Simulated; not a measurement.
# ZnAl2Se4, HSE06: a self-consistent calculation at fixed positions

Program: an electronic-structure code (development build), plane waves with its own PAW datasets. The cell matches entry 1537366 of the Crystallography Open Database, at 1.035 times its volume per atom.

## Input

Lengths are in Å, energies in eV and positions fractional. Keys for the starting density, mixing and convergence are left out.

```yaml
crystal:
  lattice:
    - [0.0, 5.566367, 0.0]
    - [5.566367, 0.0, 0.0]
    - [2.783184, 2.783184, -5.512757]
  atoms:
    - { symbol: Zn, position: [0.0, 0.0, 0.0] }
    - { symbol: Al, position: [0.75, 0.25, 0.5] }
    - { symbol: Se, position: [0.38, 0.39, 0.74] }
    - { symbol: Se, position: [0.61, 0.12, 0.26] }
    - { symbol: Se, position: [0.88, 0.87, 0.74] }
    - { symbol: Se, position: [0.13, 0.62, 0.26] }
    - { symbol: Al, position: [0.5, 0.5, 0.0] }
kpoints:
  mp_grid: { grid: [2, 2, 2], shift: [0, 0, 0] }
magnetization:
  spin_polarized: false
scf:
  occupations: { method: fermi_dirac }
hamiltonian:
  pseudopotentials: { kind: paw }
  xc: hse06
basis:
  ecutwfc: 420
```

## Result

The hybrid ran on the mesh above. Its free energy and density were then corrected to a 4×4×3 mesh, by adding the change that a PBE run showed between the two meshes.

- Free energy: -26283.5193 eV per cell, -3754.7885 eV per atom (its zero depends on the PAW datasets)
- Valence electrons: 82
- k-points at the start of the run: 4
- Spin: not polarised

Electrons near each atom are the smooth valence density's integral over a sphere (radii in Å: Zn 1.40, Al 1.40, Se 1.40). The spheres may overlap, only waves up to 11 Å⁻¹ are summed, and the values aren't ionic charges.

| Atom | Electrons |
|---|---|
| Zn 1 | 11.28 |
| Al 2 | 2.20 |
| Se 3 | 15.16 |
| Se 4 | 15.16 |
| Se 5 | 15.16 |
| Se 6 | 15.16 |
| Al 7 | 2.23 |

Long-wave Fourier components of the smooth valence density, as its integral over the cell times exp(-iG·r), in electrons:

| h k l | d, Å | Re | Im |
|---|---|---|---|
| 0 0 1 | 5.513 | 6.96 | 0.00 |
| 0 1 0 | 4.969 | 7.54 | -0.22 |
| 1 0 0 | 4.969 | 7.54 | 0.22 |
| 0 1 1 | 4.969 | 7.54 | 0.22 |
| 1 0 1 | 4.969 | 7.54 | -0.22 |
| 1 1 1 | 3.936 | 9.36 | 0.00 |
| 1 -1 0 | 3.936 | 9.36 | 0.00 |
| 1 1 0 | 3.203 | 9.88 | 45.4 |
| 1 1 2 | 3.203 | 9.88 | -45.4 |
| 1 -1 1 | 3.203 | 9.88 | 45.4 |
| 1 -1 -1 | 3.203 | 9.88 | -45.4 |
| 0 1 2 | 3.067 | 9.15 | -1.21 |
| 0 1 -1 | 3.067 | 9.15 | 1.21 |
| 1 0 2 | 3.067 | 9.15 | 1.21 |

This state isn't known to be the ground state.
